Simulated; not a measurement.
# Pd2S8Ag6, PBEsol: a self-consistent calculation at fixed positions

Program: an electronic-structure code (development build), plane waves with its own PAW datasets. The cell is a known structure type with other elements put in, then strained and with its atoms displaced. It was generated, and needn't be a real material.

## Input

Lengths are in Å, energies in eV and positions fractional. Keys for the starting density, mixing and convergence are left out.

```yaml
crystal:
  lattice:
    - [7.671966, -0.003073, 0.00959]
    - [-0.002746, 6.836421, -0.002773]
    - [0.008073, -0.002612, 6.462887]
  atoms:
    - { symbol: Pd, position: [0.979009, 0.816354, 0.009015] }
    - { symbol: Pd, position: [0.487075, 0.19628, 0.514021] }
    - { symbol: S, position: [0.293471, 0.347868, 0.582085] }
    - { symbol: S, position: [0.249261, 0.641495, 0.101785] }
    - { symbol: S, position: [0.717297, 0.32003, 0.571275] }
    - { symbol: S, position: [0.791549, 0.658625, 0.080029] }
    - { symbol: S, position: [0.997556, 0.105262, 0.166363] }
    - { symbol: S, position: [0.49176, 0.899396, 0.606568] }
    - { symbol: Ag, position: [0.248591, 0.287516, 0.991697] }
    - { symbol: Ag, position: [0.296834, 0.677248, 0.518763] }
    - { symbol: Ag, position: [0.763473, 0.288436, 0.995452] }
    - { symbol: Ag, position: [0.755035, 0.702108, 0.449366] }
    - { symbol: S, position: [0.991618, 0.811267, 0.650379] }
    - { symbol: S, position: [0.485632, 0.171201, 0.176206] }
    - { symbol: Ag, position: [0.013552, 0.148797, 0.523114] }
    - { symbol: Ag, position: [0.509508, 0.835213, 0.000634] }
kpoints:
  mp_grid: { grid: [3, 3, 3], shift: [0.0, 0.5, 0.5] }
magnetization:
  spin_polarized: false
scf:
  occupations: { method: methfessel_paxton, width: 0.0386 }
  lower_state_search: "off"
hamiltonian:
  pseudopotentials: { kind: paw }
  xc: pbesol
basis:
  ecutwfc: 420
```

## Result

- Free energy: -66019.2274 eV per cell, -4126.2017 eV per atom (its zero depends on the PAW datasets)
- Energy extrapolated to zero smearing: -66019.2267 eV per cell
- Valence electrons: 198
- k-points at the start of the run: 14
- Spin: not polarised

Electrons near each atom are the smooth valence density's integral over a sphere (radii in Å: Pd 1.40, S 1.32, Ag 1.40). The spheres may overlap, only waves up to 11 Å⁻¹ are summed, and the values aren't ionic charges.

| Atom | Electrons |
|---|---|
| Pd 1 | 18.03 |
| Pd 2 | 18.66 |
| S 3 | 6.21 |
| S 4 | 5.20 |
| S 5 | 5.63 |
| S 6 | 6.17 |
| S 7 | 5.48 |
| S 8 | 5.65 |
| Ag 9 | 18.09 |
| Ag 10 | 18.27 |
| Ag 11 | 18.00 |
| Ag 12 | 18.10 |
| S 13 | 5.37 |
| S 14 | 5.48 |
| Ag 15 | 18.14 |
| Ag 16 | 18.04 |

Long-wave Fourier components of the smooth valence density, as its integral over the cell times exp(-iG·r), in electrons:

| h k l | d, Å | Re | Im |
|---|---|---|---|
| 1 0 0 | 7.672 | -4.12 | 0.59 |
| 0 1 0 | 6.836 | 11.6 | -1.45 |
| 0 0 1 | 6.463 | -1.34 | -1.49 |
| 1 -1 0 | 5.106 | 10.5 | 1.62 |
| 1 1 0 | 5.102 | -2.66 | 4.27 |
| 1 0 1 | 4.949 | 14.3 | 4.27 |
| 1 0 -1 | 4.937 | 0.56 | 6.33 |
| 0 1 -1 | 4.698 | -2.49 | -1.86 |
| 0 1 1 | 4.695 | 7.12 | 0.52 |
| 1 -1 1 | 4.011 | -9.94 | -5.48 |
| 1 1 1 | 4.007 | -8.71 | 5.25 |
| 1 1 -1 | 4.003 | -6.89 | -5.07 |
| 1 -1 -1 | 4.002 | -3.88 | 5.44 |
| 2 0 0 | 3.836 | 0.74 | 16.5 |

This state isn't known to be the ground state.
